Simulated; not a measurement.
# Hg8Sc4, PBE: a self-consistent calculation at fixed positions

Program: an electronic-structure code (development build), plane waves with its own PAW datasets. The cell is a known structure type with other elements put in, then strained and with its atoms displaced. It was generated, and needn't be a real material.

## Input

Lengths are in Å, energies in eV and positions fractional. Keys for the starting density, mixing and convergence are left out.

```yaml
crystal:
  lattice:
    - [6.220118, -0.059049, 0.039065]
    - [-3.161198, 5.201511, -0.02964]
    - [0.063678, -0.019024, 9.922249]
  atoms:
    - { symbol: Hg, position: [0.979009, 0.978404, 0.994255] }
    - { symbol: Hg, position: [0.994956, 0.99531, 0.505224] }
    - { symbol: Sc, position: [0.318106, 0.649131, 0.057342] }
    - { symbol: Sc, position: [0.65598, 0.350947, 0.560921] }
    - { symbol: Sc, position: [0.304763, 0.630746, 0.435726] }
    - { symbol: Sc, position: [0.664551, 0.333864, 0.92094] }
    - { symbol: Hg, position: [0.878765, 0.683705, 0.244641] }
    - { symbol: Hg, position: [0.199329, 0.864342, 0.753] }
    - { symbol: Hg, position: [0.345997, 0.178751, 0.234896] }
    - { symbol: Hg, position: [0.171511, 0.333815, 0.753926] }
    - { symbol: Hg, position: [0.855952, 0.182679, 0.247346] }
    - { symbol: Hg, position: [0.665536, 0.846793, 0.754183] }
kpoints:
  mp_grid: { grid: [4, 4, 2], shift: [0.5, 0.5, 0.5] }
magnetization:
  spin_polarized: false
scf:
  occupations: { method: fermi_dirac }
  lower_state_search: "off"
hamiltonian:
  pseudopotentials: { kind: paw }
  xc: pbe
basis:
  ecutwfc: 420
```

## Result

- Free energy: -119050.7010 eV per cell, -9920.8918 eV per atom (its zero depends on the PAW datasets)
- Energy extrapolated to zero smearing: -119050.4494 eV per cell
- Valence electrons: 204
- k-points at the start of the run: 16
- Spin: not polarised

Electrons near each atom are the smooth valence density's integral over a sphere (radii in Å: Hg 1.40, Sc 1.40). The spheres may overlap, only waves up to 11 Å⁻¹ are summed, and the values aren't ionic charges.

| Atom | Electrons |
|---|---|
| Hg 1 | 18.56 |
| Hg 2 | 18.54 |
| Sc 3 | 9.19 |
| Sc 4 | 9.19 |
| Sc 5 | 9.19 |
| Sc 6 | 9.20 |
| Hg 7 | 18.56 |
| Hg 8 | 18.56 |
| Hg 9 | 18.54 |
| Hg 10 | 18.57 |
| Hg 11 | 18.54 |
| Hg 12 | 18.57 |

Long-wave Fourier components of the smooth valence density, as its integral over the cell times exp(-iG·r), in electrons:

| h k l | d, Å | Re | Im |
|---|---|---|---|
| 0 0 1 | 9.922 | 3.76 | 2.47 |
| 1 -1 0 | 5.376 | 32.2 | -0.92 |
| 1 0 0 | 5.285 | 35.7 | -4.00 |
| 0 1 0 | 5.171 | 32.5 | -1.61 |
| 0 0 2 | 4.961 | -43.1 | -0.59 |
| 1 -1 1 | 4.752 | -18.0 | 1.74 |
| 1 -1 -1 | 4.701 | 17.5 | -2.48 |
| 1 0 1 | 4.681 | 14.1 | -7.75 |
| 1 0 -1 | 4.647 | -15.0 | 9.04 |
| 0 1 -1 | 4.593 | 17.6 | -4.53 |
| 0 1 1 | 4.579 | -13.3 | 7.28 |
| 1 -1 2 | 3.669 | 5.28 | -1.35 |
| 1 0 2 | 3.633 | 3.31 | 5.42 |
| 1 -1 -2 | 3.623 | 12.3 | 3.19 |

This state isn't known to be the ground state.
